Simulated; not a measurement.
# Rh4Ge2Ca4, ωPBEh: a self-consistent calculation at fixed positions

Program: an electronic-structure code (development build), plane waves with its own PAW datasets. The cell is a known structure type with other elements put in, at an estimated volume. It was generated, and needn't be a real material.

## Input

Lengths are in Å, energies in eV and positions fractional. Keys for the starting density, mixing and convergence are left out.

```yaml
crystal:
  lattice:
    - [-5.005535, 0.0, 2.780282]
    - [0.0, 0.0, 5.560564]
    - [0.0, 7.65906, 2.780282]
  atoms:
    - { symbol: Rh, position: [0.82116, 0.56043, 0.25272] }
    - { symbol: Rh, position: [0.17884, 0.63431, 0.74728] }
    - { symbol: Rh, position: [0.67884, 0.63159, 0.75272] }
    - { symbol: Rh, position: [0.32116, 0.06315, 0.24728] }
    - { symbol: Ge, position: [0.0, 0.3574, 0.0] }
    - { symbol: Ge, position: [0.5, 0.6074, 0.5] }
    - { symbol: Ca, position: [0.83136, 0.97979, 0.40606] }
    - { symbol: Ca, position: [0.16864, 0.21721, 0.59394] }
    - { symbol: Ca, position: [0.66864, 0.06115, 0.90606] }
    - { symbol: Ca, position: [0.33136, 0.63585, 0.09394] }
kpoints:
  mp_grid: { grid: [2, 2, 1], shift: [0, 0, 0] }
magnetization:
  spin_polarized: false
scf:
  occupations: { method: fermi_dirac, width: 0.0266 }
hamiltonian:
  pseudopotentials: { kind: paw }
  xc: wpbeh
basis:
  ecutwfc: 420
```

## Result

The hybrid ran on the mesh above. Its free energy and density were then corrected to a 4×4×3 mesh, by adding the change that a PBE run showed between the two meshes.

- Free energy: -41482.5584 eV per cell, -4148.2558 eV per atom (its zero depends on the PAW datasets)
- Valence electrons: 136
- k-points at the start of the run: 3
- Spin: not polarised

Electrons near each atom are the smooth valence density's integral over a sphere (radii in Å: Rh 1.40, Ge 1.40, Ca 1.40). The spheres may overlap, only waves up to 11 Å⁻¹ are summed, and the values aren't ionic charges.

| Atom | Electrons |
|---|---|
| Rh 1 | 16.35 |
| Rh 2 | 16.35 |
| Rh 3 | 16.35 |
| Rh 4 | 16.35 |
| Ge 5 | 13.13 |
| Ge 6 | 13.13 |
| Ca 7 | 8.44 |
| Ca 8 | 8.44 |
| Ca 9 | 8.44 |
| Ca 10 | 8.44 |

Long-wave Fourier components of the smooth valence density, as its integral over the cell times exp(-iG·r), in electrons:

| h k l | d, Å | Re | Im |
|---|---|---|---|
| 0 1 0 | 4.633 | -24.5 | 15.2 |
| 0 1 1 | 4.633 | -15.2 | -24.4 |
| 1 1 0 | 4.633 | -15.2 | -24.5 |
| 1 1 1 | 4.633 | -24.4 | 15.2 |
| 1 0 1 | 4.190 | 10.7 | 0.00 |
| 1 0 -1 | 4.190 | 10.7 | 0.00 |
| 0 0 2 | 3.829 | -19.2 | 0.00 |
| 0 1 2 | 3.521 | 4.99 | -7.51 |
| 0 1 -1 | 3.521 | 7.52 | 4.98 |
| 1 1 2 | 3.521 | 7.51 | 4.99 |
| 1 1 -1 | 3.521 | 4.98 | -7.52 |
| 1 0 2 | 3.042 | -19.7 | 0.02 |
| 1 0 -2 | 3.042 | 19.7 | 0.02 |
| 1 -1 0 | 2.813 | 2.52 | 6.84 |

This state isn't known to be the ground state.
